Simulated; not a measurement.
# OBa, a composed functional: a self-consistent calculation at fixed positions

Program: an electronic-structure code (development build), plane waves with its own PAW datasets. The cell is a known structure type with other elements put in, then strained and with its atoms displaced. It was generated, and needn't be a real material.

## Input

Lengths are in Å, energies in eV and positions fractional. Keys for the starting density, mixing and convergence are left out.

```yaml
crystal:
  lattice:
    - [-0.08901, 2.803822, 2.897057]
    - [2.76713, 0.027685, 2.780362]
    - [2.83095, 2.750946, -0.036134]
  atoms:
    - { symbol: O, position: [0.052605, 0.936321, 0.995833] }
    - { symbol: Ba, position: [0.485428, 0.523359, 0.540928] }
kpoints:
  mp_grid: { grid: [5, 6, 6], shift: [0.0, 0.0, 0.5] }
magnetization:
  spin_polarized: false
scf:
  occupations: { method: fermi_dirac }
  lower_state_search: "off"
hamiltonian:
  pseudopotentials: { kind: paw }
  xc:
    exchange: { pbe: { weight: 1.0, kappa: 0.938, mu: 0.2624 } }
    correlation: pbe
basis:
  ecutwfc: 420
```

## Result

- Free energy: -6568.5164 eV per cell, -3284.2582 eV per atom (its zero depends on the PAW datasets)
- Energy extrapolated to zero smearing: -6568.5164 eV per cell
- Valence electrons: 16
- k-points at the start of the run: 90
- Spin: not polarised

Electrons near each atom are the smooth valence density's integral over a sphere (radii in Å: O 0.95, Ba 1.40). The spheres may overlap, only waves up to 11 Å⁻¹ are summed, and the values aren't ionic charges.

| Atom | Electrons |
|---|---|
| O 1 | 5.59 |
| Ba 2 | 7.43 |

Long-wave Fourier components of the smooth valence density, as its integral over the cell times exp(-iG·r), in electrons:

| h k l | d, Å | Re | Im |
|---|---|---|---|
| 1 0 0 | 3.354 | 0.54 | -1.98 |
| 0 0 1 | 3.271 | 0.99 | 1.14 |
| 1 1 1 | 3.220 | 1.08 | 1.66 |
| 0 1 0 | 3.177 | 0.61 | 2.42 |
| 1 1 0 | 2.853 | 7.65 | 0.13 |
| 0 1 1 | 2.840 | 6.96 | 0.64 |
| 1 0 1 | 2.763 | 7.09 | -1.80 |
| 1 0 -1 | 2.069 | 3.98 | -0.71 |
| 2 1 1 | 2.013 | 3.86 | -0.91 |
| 1 -1 0 | 1.988 | 3.07 | -1.75 |
| 1 1 2 | 1.973 | 3.61 | -0.11 |
| 1 2 1 | 1.961 | 3.27 | 1.01 |
| 0 1 -1 | 1.957 | 3.48 | 1.14 |
| 2 1 0 | 1.756 | 1.96 | -0.59 |

This state isn't known to be the ground state.
